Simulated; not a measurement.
# Pb4Zr2Se6, LDA: a self-consistent calculation at fixed positions

Program: an electronic-structure code (development build), plane waves with its own PAW datasets. The cell is disordered. It was generated, and needn't be a real material.

## Input

Lengths are in Å, energies in eV and positions fractional. Keys for the starting density, mixing and convergence are left out.

```yaml
crystal:
  lattice:
    - [4.869522, 0.414851, 0.306671]
    - [-0.235761, 8.848448, 0.27609]
    - [-0.140311, -0.578484, 7.600179]
  atoms:
    - { symbol: Pb, position: [0.83371, 0.811161, 0.660453] }
    - { symbol: Pb, position: [0.175194, 0.60201, 0.388498] }
    - { symbol: Pb, position: [0.319963, 0.097687, 0.280084] }
    - { symbol: Zr, position: [0.677694, 0.450913, 0.616561] }
    - { symbol: Zr, position: [0.853169, 0.907768, 0.084637] }
    - { symbol: Pb, position: [0.686675, 0.567937, 0.13783] }
    - { symbol: Se, position: [0.211051, 0.452898, 0.9592] }
    - { symbol: Se, position: [0.810084, 0.254913, 0.184542] }
    - { symbol: Se, position: [0.333765, 0.740422, 0.855655] }
    - { symbol: Se, position: [0.374164, 0.044055, 0.71962] }
    - { symbol: Se, position: [0.80647, 0.098799, 0.487104] }
    - { symbol: Se, position: [0.864329, 0.175113, 0.833374] }
kpoints:
  mp_grid: { grid: [4, 2, 3], shift: [0.5, 0.5, 0.0] }
magnetization:
  spin_polarized: false
scf:
  occupations: { method: fermi_dirac }
  lower_state_search: "off"
hamiltonian:
  pseudopotentials: { kind: paw }
  xc: lda
basis:
  ecutwfc: 420
```

## Result

- Free energy: -86860.3096 eV per cell, -7238.3591 eV per atom (its zero depends on the PAW datasets)
- Energy extrapolated to zero smearing: -86860.1157 eV per cell
- Valence electrons: 176
- k-points at the start of the run: 12
- Spin: not polarised

Electrons near each atom are the smooth valence density's integral over a sphere (radii in Å: Pb 1.40, Zr 1.40, Se 1.40). The spheres may overlap, only waves up to 11 Å⁻¹ are summed, and the values aren't ionic charges.

| Atom | Electrons |
|---|---|
| Pb 1 | 12.03 |
| Pb 2 | 12.05 |
| Pb 3 | 12.00 |
| Zr 4 | 9.68 |
| Zr 5 | 9.76 |
| Pb 6 | 12.04 |
| Se 7 | 14.81 |
| Se 8 | 14.94 |
| Se 9 | 14.85 |
| Se 10 | 14.81 |
| Se 11 | 14.96 |
| Se 12 | 14.85 |

Long-wave Fourier components of the smooth valence density, as its integral over the cell times exp(-iG·r), in electrons:

| h k l | d, Å | Re | Im |
|---|---|---|---|
| 0 1 0 | 8.830 | 9.98 | -10.8 |
| 0 0 1 | 7.610 | 10.1 | 10.7 |
| 0 1 -1 | 5.902 | -2.98 | -11.0 |
| 0 1 1 | 5.636 | -26.7 | 14.2 |
| 1 0 0 | 4.884 | 8.57 | 15.5 |
| 0 2 0 | 4.415 | 8.09 | -31.0 |
| 1 1 0 | 4.390 | 21.7 | 3.01 |
| 1 0 1 | 4.188 | 9.66 | -16.7 |
| 1 -1 0 | 4.166 | -18.1 | 18.9 |
| 1 0 -1 | 4.037 | -7.02 | -2.78 |
| 0 2 -1 | 3.899 | 1.00 | 22.0 |
| 1 1 1 | 3.825 | 4.61 | -7.04 |
| 0 0 2 | 3.805 | -14.1 | -1.42 |
| 1 1 -1 | 3.781 | 1.06 | -8.88 |

This state isn't known to be the ground state.
